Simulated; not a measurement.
# Au3Y3In3, a composed functional: a self-consistent calculation at fixed positions

Program: an electronic-structure code (development build), plane waves with its own PAW datasets. The cell is strained, with displaced atoms. It was generated, and needn't be a real material.

## Input

Lengths are in Å, energies in eV and positions fractional. Keys for the starting density, mixing and convergence are left out.

```yaml
crystal:
  lattice:
    - [3.949605, 6.606402, 0.112587]
    - [-3.917357, 6.587783, 0.00999]
    - [0.052118, 0.035951, 4.009728]
  atoms:
    - { symbol: Au, position: [0.337687, 0.291614, 0.019273] }
    - { symbol: Au, position: [0.662521, 0.69161, 0.03614] }
    - { symbol: "Y", position: [0.603782, 0.409882, 0.509976] }
    - { symbol: "Y", position: [0.394003, 0.985312, 0.474792] }
    - { symbol: "Y", position: [0.991622, 0.602324, 0.496301] }
    - { symbol: Au, position: [0.996572, 0.9952, 0.522671] }
    - { symbol: In, position: [0.222359, 0.749286, 0.017863] }
    - { symbol: In, position: [0.764285, 0.992664, 0.980358] }
    - { symbol: In, position: [0.013751, 0.22158, 0.990333] }
kpoints:
  mp_grid: { grid: [2, 2, 3], shift: [0, 0, 0] }
magnetization:
  spin_polarized: false
scf:
  occupations: { method: fermi_dirac }
hamiltonian:
  pseudopotentials: { kind: paw }
  xc:
    exchange: pbe
    correlation: pbe
    exx: { coeff: 0.284, omega: 0.134 }
basis:
  ecutwfc: 420
```

## Result

The hybrid ran on the mesh above. Its free energy and density were then corrected to a 3×3×5 mesh, by adding the change that a PBE run showed between the two meshes.

- Free energy: -67825.5054 eV per cell, -7536.1673 eV per atom (its zero depends on the PAW datasets)
- Valence electrons: 129
- k-points at the start of the run: 8
- Spin: not polarised

Electrons near each atom are the smooth valence density's integral over a sphere (radii in Å: Au 1.40, Y 1.40, In 1.40). The spheres may overlap, only waves up to 11 Å⁻¹ are summed, and the values aren't ionic charges.

| Atom | Electrons |
|---|---|
| Au 1 | 17.91 |
| Au 2 | 17.97 |
| Y 3 | 8.67 |
| Y 4 | 8.82 |
| Y 5 | 8.75 |
| Au 6 | 18.22 |
| In 7 | 11.58 |
| In 8 | 11.64 |
| In 9 | 11.61 |

Long-wave Fourier components of the smooth valence density, as its integral over the cell times exp(-iG·r), in electrons:

| h k l | d, Å | Re | Im |
|---|---|---|---|
| 1 0 0 | 6.769 | 8.28 | -0.11 |
| 0 1 0 | 6.742 | 14.1 | 2.11 |
| 1 1 0 | 6.596 | 2.52 | -0.20 |
| 0 0 1 | 4.008 | 21.5 | -3.15 |
| 1 -1 0 | 3.933 | 27.9 | 0.59 |
| 2 1 0 | 3.846 | 26.3 | 0.41 |
| 1 2 0 | 3.831 | 21.3 | 5.23 |
| 1 0 1 | 3.498 | -14.2 | 3.62 |
| 0 1 -1 | 3.465 | -10.2 | -4.87 |
| 1 1 1 | 3.453 | -19.1 | 6.51 |
| 0 1 1 | 3.426 | -4.19 | 1.80 |
| 1 0 -1 | 3.402 | -10.7 | -6.38 |
| 1 1 -1 | 3.398 | -14.6 | -3.72 |
| 2 0 0 | 3.384 | 1.99 | -1.51 |

This state isn't known to be the ground state.
